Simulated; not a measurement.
# Co2Pr2Al, PBE +U: a self-consistent calculation at fixed positions

Program: an electronic-structure code (development build), plane waves with its own PAW datasets. The cell matches entry 8104101 of the Crystallography Open Database, at 0.966 times its volume per atom.

## Input

Lengths are in Å, energies in eV and positions fractional. Keys for the starting density, mixing and convergence are left out.

```yaml
crystal:
  lattice:
    - [-2.05571247, 2.75449259, 4.31980356]
    - [2.05571247, -2.75449259, 4.31980356]
    - [2.05571247, 2.75449259, -4.31980356]
  atoms:
    - { symbol: Co, position: [0.7307, 0.5, 0.2307], spin: 3.0 }
    - { symbol: Co, position: [0.2693, 0.5, 0.7693], spin: 3.0 }
    - { symbol: Pr, position: [0.29762, 0.79762, 0.5], spin: 2.0 }
    - { symbol: Pr, position: [0.70238, 0.20238, 0.5], spin: 2.0 }
    - { symbol: Al, position: [0.0, 0.0, 0.0] }
kpoints:
  mp_grid: { grid: [4, 5, 6], shift: [0.0, 0.5, 0.0] }
magnetization:
  spin_polarized: true
scf:
  occupations: { method: fermi_dirac }
hamiltonian:
  pseudopotentials: { kind: paw }
  xc: pbe
  hubbard:
    projectors: all-electron-ortho-atomic
    sites: [{ species: Co, l: d, u_eff: 5.18 }]
basis:
  ecutwfc: 420
```

## Result

- Free energy: -24654.4687 eV per cell, -4930.8937 eV per atom (its zero depends on the PAW datasets)
- Energy extrapolated to zero smearing: -24654.2639 eV per cell
- Valence electrons: 63
- k-points at the start of the run: 62 (the crystal's symmetry wasn't imposed)
- Spin: collinear
- Total spin moment of the cell: about -1.5 μB

Electrons near each atom are the smooth valence density's integral over a sphere (radii in Å: Co 1.39, Pr 1.40, Al 1.40). The spheres may overlap, only waves up to 11 Å⁻¹ are summed, and the values aren't ionic charges. The spin moments are the program's own, from other spheres that don't overlap.

| Atom | Electrons | Spin moment, μB |
|---|---|---|
| Co 1 | 16.61 | 1.80 |
| Co 2 | 16.61 | 1.80 |
| Pr 3 | 10.56 | -2.20 |
| Pr 4 | 10.56 | -2.20 |
| Al 5 | 2.31 | -0.01 |

Long-wave Fourier components of the smooth valence density, as the integral over the cell of the density times exp(-iG·r), in electrons:

| h k l | d, Å | Re | Im |
|---|---|---|---|
| 0 1 -1 | 4.645 | -7.24 | 0.00 |
| 1 0 0 | 4.645 | -7.23 | 0.00 |
| 1 1 -1 | 4.320 | 16.7 | 0.00 |
| 0 1 0 | 3.712 | -22.3 | 0.00 |
| 1 0 -1 | 3.712 | -22.3 | 0.00 |
| 0 0 1 | 3.295 | -8.74 | 0.00 |
| 1 -1 0 | 3.295 | -8.71 | 0.00 |
| 1 -1 1 | 2.755 | -13.1 | 0.00 |
| 0 2 -1 | 2.620 | 10.5 | 0.00 |
| 1 1 0 | 2.620 | 10.5 | 0.00 |
| 1 1 -2 | 2.620 | 10.5 | 0.00 |
| 2 0 -1 | 2.620 | 10.5 | 0.00 |
| 1 2 -2 | 2.552 | 4.13 | 0.00 |
| 2 1 -1 | 2.552 | 4.13 | 0.00 |

This state isn't known to be the ground state. An open f shell has many self-consistent states, and a run often ends in a higher one.
